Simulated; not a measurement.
# P8Pa6, PBE: a self-consistent calculation at fixed positions

Program: an electronic-structure code (development build), plane waves with its own PAW datasets. The cell is strained, with displaced atoms. It was generated, and needn't be a real material.

## Input

Lengths are in Å, energies in eV and positions fractional. Keys for the starting density, mixing and convergence are left out.

```yaml
crystal:
  lattice:
    - [-4.377579, 4.262341, 4.061118]
    - [4.174408, -4.372449, 3.968054]
    - [4.238709, 4.233579, -4.171226]
  atoms:
    - { symbol: P, position: [0.162413, 0.167022, 0.168315] }
    - { symbol: P, position: [0.831954, 0.497283, 0.000273] }
    - { symbol: P, position: [0.492396, 0.998799, 0.328552] }
    - { symbol: P, position: [0.001013, 0.839216, 0.501366] }
    - { symbol: P, position: [0.334526, 0.50398, 0.007518] }
    - { symbol: P, position: [0.665752, 0.661255, 0.667812] }
    - { symbol: P, position: [0.003455, 0.338356, 0.505439] }
    - { symbol: P, position: [0.493841, 0.005386, 0.832215] }
    - { symbol: Pa, position: [0.243329, 0.626015, 0.382968] }
    - { symbol: Pa, position: [0.376261, 0.24748, 0.627195] }
    - { symbol: Pa, position: [0.747129, 0.875906, 0.121147] }
    - { symbol: Pa, position: [0.126556, 0.755585, 0.877471] }
    - { symbol: Pa, position: [0.626133, 0.380495, 0.247815] }
    - { symbol: Pa, position: [0.868022, 0.124437, 0.740909] }
kpoints:
  mp_grid: { grid: [3, 3, 3], shift: [0.0, 0.5, 0.0] }
magnetization:
  spin_polarized: false
scf:
  occupations: { method: cold, width: 0.0405 }
  lower_state_search: "off"
hamiltonian:
  pseudopotentials: { kind: paw }
  xc: pbe
basis:
  ecutwfc: 420
```

## Result

- Free energy: -87949.4758 eV per cell, -6282.1054 eV per atom (its zero depends on the PAW datasets)
- Energy extrapolated to zero smearing: -87949.4748 eV per cell
- Valence electrons: 118
- k-points at the start of the run: 14
- Spin: not polarised

Electrons near each atom are the smooth valence density's integral over a sphere (radii in Å: P 1.39, Pa 1.40). The spheres may overlap, only waves up to 11 Å⁻¹ are summed, and the values aren't ionic charges.

| Atom | Electrons |
|---|---|
| P 1 | 4.73 |
| P 2 | 4.74 |
| P 3 | 4.73 |
| P 4 | 4.79 |
| P 5 | 4.72 |
| P 6 | 4.75 |
| P 7 | 4.76 |
| P 8 | 4.78 |
| Pa 9 | 9.74 |
| Pa 10 | 9.76 |
| Pa 11 | 9.73 |
| Pa 12 | 9.73 |
| Pa 13 | 9.74 |
| Pa 14 | 9.73 |

Long-wave Fourier components of the smooth valence density, as the integral over the cell of the density times exp(-iG·r), in electrons:

| h k l | d, Å | Re | Im |
|---|---|---|---|
| 1 -1 0 | 6.076 | -0.63 | -0.89 |
| 1 0 -1 | 5.952 | -0.82 | 0.78 |
| 0 1 -1 | 5.913 | -0.22 | -0.21 |
| 0 0 1 | 5.873 | -0.34 | 0.42 |
| 1 0 0 | 5.750 | -0.12 | -0.06 |
| 0 1 0 | 5.661 | 0.26 | 0.12 |
| 1 -1 1 | 4.245 | 0.48 | -0.75 |
| 1 -1 -1 | 4.201 | 0.31 | -0.11 |
| 1 1 -1 | 4.010 | 0.39 | -0.57 |
| 2 -1 -1 | 3.491 | -4.62 | 11.8 |
| 1 -2 1 | 3.468 | -3.68 | -12.4 |
| 2 -1 0 | 3.461 | -5.38 | 13.2 |
| 0 1 -2 | 3.451 | 5.16 | 13.3 |
| 1 0 -2 | 3.446 | -4.70 | -12.9 |

This state isn't known to be the ground state.
